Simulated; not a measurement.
# Ti2Mn2Ga2, r2SCAN: a self-consistent calculation at fixed positions

Program: an electronic-structure code (development build), plane waves with its own PAW datasets. The cell is a known structure type with other elements put in, at an estimated volume. It was generated, and needn't be a real material.

## Input

Lengths are in Å, energies in eV and positions fractional. Keys for the starting density, mixing and convergence are left out.

```yaml
crystal:
  lattice:
    - [3.731547, 0.0, 0.0]
    - [0.0, 3.731547, 0.0]
    - [0.0, 0.0, 7.035733]
  atoms:
    - { symbol: Ti, position: [0.75, 0.25, 0.0] }
    - { symbol: Ti, position: [0.25, 0.75, 0.0] }
    - { symbol: Mn, position: [0.25, 0.25, 0.259] }
    - { symbol: Mn, position: [0.75, 0.75, 0.741] }
    - { symbol: Ga, position: [0.25, 0.25, 0.656] }
    - { symbol: Ga, position: [0.75, 0.75, 0.344] }
kpoints:
  mp_grid: { grid: [5, 5, 3], shift: [0.5, 0.5, 0.0] }
magnetization:
  spin_polarized: false
scf:
  occupations: { method: fermi_dirac }
  lower_state_search: "off"
hamiltonian:
  pseudopotentials: { kind: paw }
  xc: r2scan
basis:
  ecutwfc: 500
```

## Result

- Free energy: -20395.1124 eV per cell, -3399.1854 eV per atom (its zero depends on the PAW datasets)
- Energy extrapolated to zero smearing: -20395.0114 eV per cell
- Valence electrons: 80
- k-points at the start of the run: 12
- Spin: not polarised

Electrons near each atom are the smooth valence density's integral over a sphere (radii in Å: Ti 1.40, Mn 1.40, Ga 1.40). The spheres may overlap, only waves up to 11 Å⁻¹ are summed, and the values aren't ionic charges.

| Atom | Electrons |
|---|---|
| Ti 1 | 11.18 |
| Ti 2 | 11.18 |
| Mn 3 | 14.54 |
| Mn 4 | 14.54 |
| Ga 5 | 11.95 |
| Ga 6 | 11.95 |

Long-wave Fourier components of the smooth valence density, as its integral over the cell times exp(-iG·r), in electrons:

| h k l | d, Å | Re | Im |
|---|---|---|---|
| 0 0 1 | 7.036 | 6.67 | 0.00 |
| 0 0 2 | 3.518 | -13.7 | 0.00 |
| 0 1 1 | 3.297 | -6.17 | 0.00 |
| 0 1 -1 | 3.297 | 6.17 | 0.00 |
| 1 0 1 | 3.297 | -6.17 | 0.00 |
| 1 0 -1 | 3.297 | 6.17 | 0.00 |
| 1 1 0 | 2.639 | -22.8 | 0.00 |
| 1 -1 0 | 2.639 | 22.8 | 0.00 |
| 0 1 2 | 2.560 | -13.5 | 0.00 |
| 0 1 -2 | 2.560 | 13.5 | 0.00 |
| 1 0 2 | 2.560 | -13.5 | 0.00 |
| 1 0 -2 | 2.560 | 13.5 | 0.00 |
| 1 1 1 | 2.471 | 22.0 | 0.00 |
| 1 1 -1 | 2.471 | 22.0 | 0.00 |

This state isn't known to be the ground state.
